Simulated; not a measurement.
# Li4Ga4S8, PBE: a self-consistent calculation at fixed positions

Program: an electronic-structure code (development build), plane waves with its own PAW datasets. The cell is strained, with displaced atoms. It was generated, and needn't be a real material.

## Input

Lengths are in Å, energies in eV and positions fractional. Keys for the starting density, mixing and convergence are left out.

```yaml
crystal:
  lattice:
    - [6.40174, -9.0e-06, 1.6e-05]
    - [-1.0e-05, 7.73039, -4.0e-05]
    - [1.5e-05, -3.1e-05, 6.125832]
  atoms:
    - { symbol: Li, position: [0.39157, 0.129606, 0.073451] }
    - { symbol: Li, position: [0.560284, 0.861312, 0.60452] }
    - { symbol: Li, position: [0.131342, 0.645781, 0.609572] }
    - { symbol: Li, position: [0.906517, 0.373903, 0.103257] }
    - { symbol: Ga, position: [0.097519, 0.139036, 0.60976] }
    - { symbol: Ga, position: [0.948922, 0.869214, 0.097258] }
    - { symbol: Ga, position: [0.416295, 0.632153, 0.113103] }
    - { symbol: Ga, position: [0.600183, 0.376688, 0.603889] }
    - { symbol: S, position: [0.084912, 0.616133, 0.018956] }
    - { symbol: S, position: [0.918968, 0.344116, 0.56223] }
    - { symbol: S, position: [0.418788, 0.128712, 0.484354] }
    - { symbol: S, position: [0.580979, 0.851553, 0.018958] }
    - { symbol: S, position: [0.052393, 0.126966, 0.961739] }
    - { symbol: S, position: [0.946915, 0.880422, 0.508843] }
    - { symbol: S, position: [0.444837, 0.615364, 0.511052] }
    - { symbol: S, position: [0.594078, 0.386704, 0.01801] }
kpoints:
  mp_grid: { grid: [3, 3, 3], shift: [0.5, 0.0, 0.5] }
magnetization:
  spin_polarized: false
scf:
  occupations: { method: fermi_dirac }
  lower_state_search: "off"
hamiltonian:
  pseudopotentials: { kind: paw }
  xc: pbe
basis:
  ecutwfc: 420
```

## Result

- Free energy: -23180.5268 eV per cell, -1448.7829 eV per atom (its zero depends on the PAW datasets)
- Energy extrapolated to zero smearing: -23180.5268 eV per cell
- Valence electrons: 112
- k-points at the start of the run: 14
- Spin: not polarised

Electrons near each atom are the smooth valence density's integral over a sphere (radii in Å: Li 1.40, Ga 1.40, S 1.32). The spheres may overlap, only waves up to 11 Å⁻¹ are summed, and the values aren't ionic charges.

| Atom | Electrons |
|---|---|
| Li 1 | 2.94 |
| Li 2 | 3.10 |
| Li 3 | 3.18 |
| Li 4 | 3.36 |
| Ga 5 | 12.93 |
| Ga 6 | 12.20 |
| Ga 7 | 12.55 |
| Ga 8 | 12.48 |
| S 9 | 5.51 |
| S 10 | 5.80 |
| S 11 | 5.44 |
| S 12 | 5.52 |
| S 13 | 5.54 |
| S 14 | 5.38 |
| S 15 | 5.55 |
| S 16 | 5.44 |

Long-wave Fourier components of the smooth valence density, as the integral over the cell of the density times exp(-iG·r), in electrons:

| h k l | d, Å | Re | Im |
|---|---|---|---|
| 0 1 0 | 7.730 | -1.24 | -0.20 |
| 1 0 0 | 6.402 | 1.10 | -2.08 |
| 0 0 1 | 6.126 | 0.57 | 2.17 |
| 1 -1 0 | 4.931 | 20.2 | -1.31 |
| 1 1 0 | 4.931 | 24.9 | -5.39 |
| 0 1 -1 | 4.801 | -18.0 | 20.0 |
| 0 1 1 | 4.801 | 17.2 | 21.0 |
| 1 0 1 | 4.426 | 1.07 | 2.87 |
| 1 0 -1 | 4.426 | 3.46 | -2.96 |
| 0 2 0 | 3.865 | -5.38 | -0.26 |
| 1 -1 1 | 3.841 | 3.96 | 8.19 |
| 1 1 -1 | 3.841 | -8.99 | 9.80 |
| 1 1 1 | 3.841 | 10.0 | 8.40 |
| 1 -1 -1 | 3.841 | -5.36 | 6.97 |

This state isn't known to be the ground state.
